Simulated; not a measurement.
# BaTb2CoO5, PBE: a self-consistent calculation at fixed positions

Program: an electronic-structure code (development build), plane waves with its own PAW datasets. The cell is a known structure type with other elements put in, at an estimated volume. It was generated, and needn't be a real material.

## Input

Lengths are in Å, energies in eV and positions fractional. Keys for the starting density, mixing and convergence are left out.

```yaml
crystal:
  lattice:
    - [0.0, 5.78402897, 0.0]
    - [3.757435, 0.0, 0.0]
    - [1.878718, 2.89201448, -5.69669275]
  atoms:
    - { symbol: Ba, position: [0.0, 0.0, 0.0] }
    - { symbol: Tb, position: [0.7027, 0.2027, 0.5946] }
    - { symbol: Tb, position: [0.2973, 0.7973, 0.4054] }
    - { symbol: Co, position: [0.5, 0.5, 0.0] }
    - { symbol: O, position: [0.106, 0.351, 0.298] }
    - { symbol: O, position: [0.596, 0.351, 0.298] }
    - { symbol: O, position: [0.894, 0.649, 0.702] }
    - { symbol: O, position: [0.404, 0.649, 0.702] }
    - { symbol: O, position: [0.5, 0.0, 0.0] }
kpoints:
  mp_grid: { grid: [4, 5, 3], shift: [0.5, 0.5, 0.0] }
magnetization:
  spin_polarized: true
scf:
  occupations: { method: fermi_dirac }
hamiltonian:
  pseudopotentials: { kind: paw }
  xc: pbe
total_charge: 2
basis:
  ecutwfc: 420
```

## Result

- Free energy: -33837.8668 eV per cell, -3759.7630 eV per atom (its zero depends on the PAW datasets)
- Energy extrapolated to zero smearing: -33837.7205 eV per cell
- Valence electrons: 93
- k-points at the start of the run: 30 (the crystal's symmetry wasn't imposed)
- Spin: collinear
- Total spin moment of the cell: about -2.5 μB

Electrons near each atom are the smooth valence density's integral over a sphere (radii in Å: Ba 1.40, Tb 1.40, Co 1.39, O 0.95). The spheres may overlap, only waves up to 11 Å⁻¹ are summed, and the values aren't ionic charges. The spin moments are the program's own, from other spheres that don't overlap.

| Atom | Electrons | Spin moment, μB |
|---|---|---|
| Ba 1 | 7.27 | 0.00 |
| Tb 2 | 16.63 | -6.15 |
| Tb 3 | 16.63 | 6.14 |
| Co 4 | 16.77 | -2.01 |
| O 5 | 5.58 | -0.04 |
| O 6 | 5.58 | -0.04 |
| O 7 | 5.58 | -0.07 |
| O 8 | 5.58 | -0.07 |
| O 9 | 5.69 | -0.14 |

Long-wave Fourier components of the smooth valence density, as its integral over the cell times exp(-iG·r), in electrons:

| h k l | d, Å | Re | Im |
|---|---|---|---|
| 0 0 1 | 5.697 | -5.06 | 0.00 |
| 1 0 0 | 5.157 | -23.2 | 0.00 |
| 1 0 1 | 5.157 | -23.2 | 0.00 |
| 0 1 1 | 3.568 | -8.17 | 0.00 |
| 0 1 0 | 3.568 | -8.17 | 0.00 |
| 1 0 -1 | 3.175 | 5.64 | 0.00 |
| 1 0 2 | 3.175 | 5.64 | 0.00 |
| 1 1 1 | 3.151 | -11.4 | 0.00 |
| 1 -1 0 | 3.151 | -11.4 | 0.00 |
| 2 0 1 | 2.892 | 24.3 | 0.00 |
| 0 0 2 | 2.848 | 13.3 | 0.00 |
| 1 -1 -1 | 2.757 | 28.1 | 0.00 |
| 1 1 2 | 2.757 | 28.1 | 0.00 |
| 1 1 0 | 2.757 | 28.1 | 0.00 |

This state isn't known to be the ground state. An open f shell has many self-consistent states, and a run often ends in a higher one.
